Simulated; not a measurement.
# LuS2K, r2SCAN: a self-consistent calculation at fixed positions

Program: an electronic-structure code (development build), plane waves with its own PAW datasets. The cell is a known structure type with other elements put in, at an estimated volume, with no exact symmetry. It was generated, and needn't be a real material.

## Input

Lengths are in Å, energies in eV and positions fractional. Keys for the starting density, mixing and convergence are left out.

```yaml
crystal:
  lattice:
    - [1.87645074, 3.32976509, 0.00669487]
    - [-1.98689456, 3.39353004, 0.0176938]
    - [0.01583461, -2.2142388, 7.63157179]
  atoms:
    - { symbol: Lu, position: [0.507343, 0.508791, 0.482764] }
    - { symbol: S, position: [0.278708, 0.188204, 0.710007] }
    - { symbol: S, position: [0.800034, 0.766143, 0.314617] }
    - { symbol: K, position: [0.024671, 0.939962, 0.989719] }
kpoints:
  mp_grid: { grid: [6, 5, 3], shift: [0.5, 0.0, 0.0] }
magnetization:
  spin_polarized: false
scf:
  occupations: { method: gaussian, width: 0.0249 }
  lower_state_search: "off"
hamiltonian:
  pseudopotentials: { kind: paw }
  xc: r2scan
basis:
  ecutwfc: 500
```

## Result

- Free energy: -18105.9621 eV per cell, -4526.4905 eV per atom (its zero depends on the PAW datasets)
- Energy extrapolated to zero smearing: -18105.9621 eV per cell
- Valence electrons: 46
- k-points at the start of the run: 45
- Spin: not polarised

Electrons near each atom are the smooth valence density's integral over a sphere (radii in Å: Lu 1.40, S 1.32, K 1.40). The spheres may overlap, only waves up to 11 Å⁻¹ are summed, and the values aren't ionic charges.

| Atom | Electrons |
|---|---|
| Lu 1 | 22.89 |
| S 2 | 5.38 |
| S 3 | 5.54 |
| K 4 | 7.85 |

Long-wave Fourier components of the smooth valence density, as its integral over the cell times exp(-iG·r), in electrons:

| h k l | d, Å | Re | Im |
|---|---|---|---|
| 0 0 1 | 7.639 | -18.6 | -1.63 |
| 0 0 2 | 3.820 | 18.9 | 5.85 |
| 0 1 0 | 3.364 | -11.5 | 3.31 |
| 1 1 -1 | 3.321 | -12.2 | 4.63 |
| 1 0 0 | 3.267 | -12.1 | -0.11 |
| 0 1 -1 | 3.249 | 16.8 | -2.62 |
| 1 1 0 | 3.231 | 17.3 | -0.02 |
| 1 0 -1 | 3.174 | 17.0 | -2.90 |
| 0 1 1 | 2.933 | 25.8 | 3.29 |
| 1 1 -2 | 2.890 | 25.6 | -4.53 |
| 1 0 1 | 2.859 | 25.8 | -0.90 |
| 1 1 1 | 2.719 | -9.15 | 0.71 |
| 0 1 -2 | 2.718 | -9.42 | 6.04 |
| 1 0 -2 | 2.681 | -8.76 | 2.67 |

This state isn't known to be the ground state.
